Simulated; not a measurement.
# AgPr2, LDA +U with spin-orbit coupling: a self-consistent calculation at fixed positions

Program: an electronic-structure code (development build), plane waves with its own PAW datasets. The cell is a known structure type with other elements put in, at an estimated volume. It was generated, and needn't be a real material.

## Input

Lengths are in Å, energies in eV and positions fractional. Keys for the starting density, mixing and convergence are left out.

```yaml
crystal:
  lattice:
    - [0.0, 3.769531, 0.0]
    - [3.769531, 0.0, 0.0]
    - [1.884765, 1.884765, -6.132502]
  atoms:
    - { symbol: Ag, position: [0.0, 0.0, 0.0] }
    - { symbol: Pr, position: [0.34, 0.34, 0.32] }
    - { symbol: Pr, position: [0.66, 0.66, 0.68] }
kpoints:
  mp_grid: { grid: [5, 5, 3], shift: [0.5, 0.5, 0.5] }
magnetization:
  noncollinear: true
  spin_orbit: true
scf:
  occupations: { method: cold, width: 0.2522 }
hamiltonian:
  pseudopotentials: { kind: paw_fr }
  xc: lda
  hubbard:
    projectors: all-electron-ortho-atomic
    sites: [{ species: Ag, l: d, u: 3.85, j: 0.45 }]
basis:
  ecutwfc: 420
```

## Result

- Free energy: -20975.5365 eV per cell, -6991.8455 eV per atom (its zero depends on the PAW datasets)
- Energy extrapolated to zero smearing: -20975.4164 eV per cell
- Valence electrons: 45
- k-points at the start of the run: 24
- Spin: spinor wavefunctions, with every site's spin moment under 0.01 μB

Electrons near each atom are the smooth valence density's integral over a sphere (radii in Å: Ag 1.40, Pr 1.40). The spheres may overlap, only waves up to 11 Å⁻¹ are summed, and the values aren't ionic charges.

| Atom | Electrons |
|---|---|
| Ag 1 | 18.09 |
| Pr 2 | 10.44 |
| Pr 3 | 10.44 |

Eigenvalues of the Hubbard occupation matrices (spin and orbital together):

- Ag 1 4d: 0.97 0.97 0.98 0.98 0.98 0.98 0.98 0.98 0.98 0.98

Long-wave Fourier components of the smooth valence density, as its integral over the cell times exp(-iG·r), in electrons:

| h k l | d, Å | Re | Im |
|---|---|---|---|
| 0 0 1 | 6.133 | 8.29 | 0.00 |
| 0 1 0 | 3.603 | 6.77 | 0.00 |
| 0 1 1 | 3.603 | 6.77 | 0.00 |
| 1 0 0 | 3.603 | 6.77 | 0.00 |
| 1 0 1 | 3.603 | 6.77 | 0.00 |
| 0 0 2 | 3.066 | 5.59 | 0.00 |
| 0 1 2 | 2.771 | 21.7 | 0.00 |
| 0 1 -1 | 2.771 | 21.7 | 0.00 |
| 1 0 2 | 2.771 | 21.7 | 0.00 |
| 1 0 -1 | 2.771 | 21.7 | 0.00 |
| 1 1 1 | 2.666 | 20.7 | 0.00 |
| 1 -1 0 | 2.666 | 20.7 | 0.00 |
| 1 1 0 | 2.445 | 7.17 | 0.00 |
| 1 -1 1 | 2.445 | 7.16 | 0.00 |

A later search on this cell and these settings reached a state 253 meV per atom lower, so the state above isn't the ground state. An open f shell has many self-consistent states, and a run often ends in a higher one.
